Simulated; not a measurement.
# SrF6Cr, PBE +U: a self-consistent calculation at fixed positions

Program: an electronic-structure code (development build), plane waves with its own PAW datasets. The cell is a known structure type with other elements put in, then strained and with its atoms displaced. It was generated, and needn't be a real material.

## Input

Lengths are in Å, energies in eV and positions fractional. Keys for the starting density, mixing and convergence are left out.

```yaml
crystal:
  lattice:
    - [3.714033, 2.162875, 2.456689]
    - [-3.631104, 2.164802, 2.327253]
    - [0.043134, -4.188337, 2.26807]
  atoms:
    - { symbol: Sr, position: [0.497893, 0.499981, 0.492696] }
    - { symbol: F, position: [0.257029, 0.895282, 0.255337] }
    - { symbol: F, position: [0.259564, 0.256194, 0.898634] }
    - { symbol: F, position: [0.894677, 0.262712, 0.259095] }
    - { symbol: F, position: [0.736287, 0.098879, 0.741283] }
    - { symbol: F, position: [0.115585, 0.736258, 0.735538] }
    - { symbol: F, position: [0.74224, 0.748239, 0.112679] }
    - { symbol: Cr, position: [0.998659, 0.991671, 0.99475] }
kpoints:
  mp_grid: { grid: [4, 4, 4], shift: [0.5, 0.0, 0.0] }
magnetization:
  spin_polarized: true
scf:
  occupations: { method: gaussian, width: 0.0979 }
hamiltonian:
  pseudopotentials: { kind: paw }
  xc: pbe
  hubbard:
    projectors: all-electron-ortho-atomic
    sites: [{ species: Cr, l: d, u_eff: 1.55 }]
basis:
  ecutwfc: 420
```

## Result

- Free energy: -11778.1082 eV per cell, -1472.2635 eV per atom (its zero depends on the PAW datasets)
- Energy extrapolated to zero smearing: -11778.1082 eV per cell
- Valence electrons: 66
- k-points at the start of the run: 32
- Spin: collinear
- Total spin moment of the cell: about 2.0 μB

Electrons near each atom are the smooth valence density's integral over a sphere (radii in Å: Sr 1.40, F 0.96, Cr 1.40). The spheres may overlap, only waves up to 11 Å⁻¹ are summed, and the values aren't ionic charges. The spin moments are the program's own, from other spheres that don't overlap.

| Atom | Electrons | Spin moment, μB |
|---|---|---|
| Sr 1 | 7.87 | 0.00 |
| F 2 | 6.72 | 0.00 |
| F 3 | 6.71 | 0.02 |
| F 4 | 6.72 | 0.00 |
| F 5 | 6.71 | 0.00 |
| F 6 | 6.72 | 0.01 |
| F 7 | 6.72 | 0.02 |
| Cr 8 | 15.24 | 1.57 |

Eigenvalues of the Hubbard occupation matrices (spin up; spin down):

- Cr 8 3d: 0.30 0.34 0.35 0.96 0.97; 0.16 0.17 0.21 0.29 0.30

Long-wave Fourier components of the smooth valence density, as its integral over the cell times exp(-iG·r), in electrons:

| h k l | d, Å | Re | Im |
|---|---|---|---|
| 1 0 0 | 4.840 | 12.9 | -0.33 |
| 0 1 0 | 4.695 | 13.4 | 0.75 |
| 0 0 1 | 4.627 | 13.0 | -0.33 |
| 1 -1 0 | 3.671 | 11.5 | 0.02 |
| 0 1 -1 | 3.669 | 12.4 | -0.46 |
| 1 0 -1 | 3.664 | 11.4 | -0.14 |
| 1 1 0 | 3.133 | 15.4 | 0.90 |
| 1 0 1 | 3.096 | 15.9 | -0.06 |
| 0 1 1 | 3.017 | 15.7 | 0.63 |
| 1 1 -1 | 2.938 | 13.7 | 0.15 |
| 1 -1 1 | 2.910 | 13.4 | -0.86 |
| 1 -1 -1 | 2.842 | 13.9 | 0.11 |
| 2 0 0 | 2.420 | -5.92 | -0.18 |
| 1 1 1 | 2.348 | -19.4 | 0.64 |

This state isn't known to be the ground state.
